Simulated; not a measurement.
# K4O6Zn4, r2SCAN: a self-consistent calculation at fixed positions

Program: an electronic-structure code (development build), plane waves with its own PAW datasets. The cell is a known structure type with other elements put in, then strained and with its atoms displaced. It was generated, and needn't be a real material.

## Input

Lengths are in Å, energies in eV and positions fractional. Keys for the starting density, mixing and convergence are left out.

```yaml
crystal:
  lattice:
    - [-3.98446, 4.082696, 3.958166]
    - [3.972689, -4.045661, 3.90936]
    - [3.994828, 4.056029, -3.921131]
  atoms:
    - { symbol: K, position: [0.031475, 0.004102, 0.017606] }
    - { symbol: K, position: [0.474709, 0.936878, 0.434436] }
    - { symbol: K, position: [0.488603, 0.519248, 0.004053] }
    - { symbol: K, position: [0.007469, 0.468889, 0.49566] }
    - { symbol: O, position: [0.260559, 0.553023, 0.31562] }
    - { symbol: O, position: [0.751685, 0.923235, 0.210657] }
    - { symbol: O, position: [0.266105, 0.228904, 0.523079] }
    - { symbol: O, position: [0.169992, 0.707343, 0.920542] }
    - { symbol: O, position: [0.539515, 0.306542, 0.248747] }
    - { symbol: O, position: [0.95338, 0.229464, 0.758329] }
    - { symbol: Zn, position: [0.533032, 0.55338, 0.535004] }
    - { symbol: Zn, position: [0.511996, 0.016336, 0.000193] }
    - { symbol: Zn, position: [0.994405, 0.526351, 0.033458] }
    - { symbol: Zn, position: [0.023393, 0.002145, 0.514898] }
kpoints:
  mp_grid: { grid: [3, 3, 3], shift: [0.5, 0.0, 0.0] }
magnetization:
  spin_polarized: false
scf:
  occupations: { method: fermi_dirac }
  lower_state_search: "off"
hamiltonian:
  pseudopotentials: { kind: paw }
  xc: r2scan
basis:
  ecutwfc: 500
```

## Result

- Free energy: -22879.6067 eV per cell, -1634.2576 eV per atom (its zero depends on the PAW datasets)
- Energy extrapolated to zero smearing: -22879.5529 eV per cell
- Valence electrons: 120
- k-points at the start of the run: 14
- Spin: not polarised

Electrons near each atom are the smooth valence density's integral over a sphere (radii in Å: K 1.40, O 0.95, Zn 1.40). The spheres may overlap, only waves up to 11 Å⁻¹ are summed, and the values aren't ionic charges.

| Atom | Electrons |
|---|---|
| K 1 | 7.90 |
| K 2 | 8.01 |
| K 3 | 7.95 |
| K 4 | 7.95 |
| O 5 | 5.61 |
| O 6 | 5.55 |
| O 7 | 5.57 |
| O 8 | 5.56 |
| O 9 | 5.53 |
| O 10 | 5.48 |
| Zn 11 | 10.97 |
| Zn 12 | 10.91 |
| Zn 13 | 11.18 |
| Zn 14 | 11.45 |

Long-wave Fourier components of the smooth valence density, as the integral over the cell of the density times exp(-iG·r), in electrons:

| h k l | d, Å | Re | Im |
|---|---|---|---|
| 0 0 1 | 5.701 | -0.59 | -10.5 |
| 1 -1 0 | 5.686 | 1.09 | 9.23 |
| 1 0 0 | 5.683 | 1.89 | -9.47 |
| 0 1 -1 | 5.630 | -1.61 | 7.10 |
| 1 0 -1 | 5.606 | -0.38 | -6.31 |
| 0 1 0 | 5.590 | -2.05 | -0.79 |
| 1 -1 1 | 4.069 | -21.8 | -2.94 |
| 1 -1 -1 | 3.984 | -20.8 | -7.64 |
| 1 1 -1 | 3.934 | -21.2 | 7.05 |
| 1 0 1 | 3.303 | 3.92 | 13.6 |
| 2 -1 0 | 3.301 | -5.88 | 4.91 |
| 0 1 -2 | 3.286 | 4.93 | 6.65 |
| 1 -2 1 | 3.277 | -3.45 | -10.8 |
| 2 -1 -1 | 3.263 | -5.62 | 9.53 |

This state isn't known to be the ground state.
